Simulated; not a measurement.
# Br5Rb2I2Pd, a composed functional: a self-consistent calculation at fixed positions

Program: an electronic-structure code (development build), plane waves with its own PAW datasets. The cell is a crystal's, with a point defect. It was generated, and needn't be a real material.

## Input

Lengths are in Å, energies in eV and positions fractional. Keys for the starting density, mixing and convergence are left out.

```yaml
crystal:
  lattice:
    - [-4.43592, 4.43337, 4.755431]
    - [4.435977, -4.433903, 4.755982]
    - [4.433715, 4.431698, -4.755928]
  atoms:
    - { symbol: Br, position: [0.234852, 0.222792, 0.414874] }
    - { symbol: Br, position: [0.172258, 0.753767, 0.995413] }
    - { symbol: Br, position: [0.726441, 0.764739, 0.544352] }
    - { symbol: Br, position: [0.796684, 0.205046, 0.992787] }
    - { symbol: Rb, position: [0.252324, 0.787743, 0.524518] }
    - { symbol: Rb, position: [0.796525, 0.324319, 0.565358] }
    - { symbol: I, position: [0.371155, 0.372409, 0.009222] }
    - { symbol: I, position: [0.668179, 0.650909, 0.027209] }
    - { symbol: Pd, position: [0.053926, 0.038074, 0.027772] }
    - { symbol: Br, position: [0.471253, 0.091687, 0.996516] }
kpoints:
  mp_grid: { grid: [3, 3, 3], shift: [0.5, 0.5, 0.5] }
magnetization:
  spin_polarized: false
scf:
  occupations: { method: fermi_dirac }
  lower_state_search: "off"
hamiltonian:
  pseudopotentials: { kind: paw }
  xc: { exchange: { slater: 0.16, rpw86: 0.84 }, correlation: lda }
total_charge: 2
basis:
  ecutwfc: 420
```

## Result

- Free energy: -43004.3817 eV per cell, -4300.4382 eV per atom (its zero depends on the PAW datasets)
- Energy extrapolated to zero smearing: -43004.2682 eV per cell
- Valence electrons: 103
- k-points at the start of the run: 14
- Spin: not polarised

Electrons near each atom are the smooth valence density's integral over a sphere (radii in Å: Br 1.40, Rb 1.40, I 1.40, Pd 1.40). The spheres may overlap, only waves up to 11 Å⁻¹ are summed, and the values aren't ionic charges.

| Atom | Electrons |
|---|---|
| Br 1 | 5.97 |
| Br 2 | 5.95 |
| Br 3 | 5.87 |
| Br 4 | 5.94 |
| Rb 5 | 7.41 |
| Rb 6 | 7.40 |
| I 7 | 14.94 |
| I 8 | 14.92 |
| Pd 9 | 16.95 |
| Br 10 | 6.02 |

Long-wave Fourier components of the smooth valence density, as its integral over the cell times exp(-iG·r), in electrons:

| h k l | d, Å | Re | Im |
|---|---|---|---|
| 0 1 0 | 6.487 | 3.20 | -4.42 |
| 1 0 -1 | 6.487 | 0.71 | -3.17 |
| 0 1 -1 | 6.485 | 5.17 | -5.04 |
| 1 0 0 | 6.485 | -1.74 | -4.02 |
| 1 -1 0 | 6.272 | 28.7 | -8.52 |
| 0 0 1 | 6.269 | 37.5 | -2.97 |
| 1 1 -1 | 4.756 | 11.1 | 1.20 |
| 1 -1 -1 | 4.435 | 31.5 | 6.03 |
| 1 -1 1 | 4.433 | 30.8 | -14.3 |
| 0 2 -1 | 3.790 | 21.5 | -14.1 |
| 2 0 -1 | 3.789 | 21.9 | -4.81 |
| 1 1 -2 | 3.789 | 18.9 | 0.74 |
| 1 1 0 | 3.789 | 10.8 | -9.48 |
| 1 -2 0 | 3.661 | -5.63 | -0.66 |

This state isn't known to be the ground state.
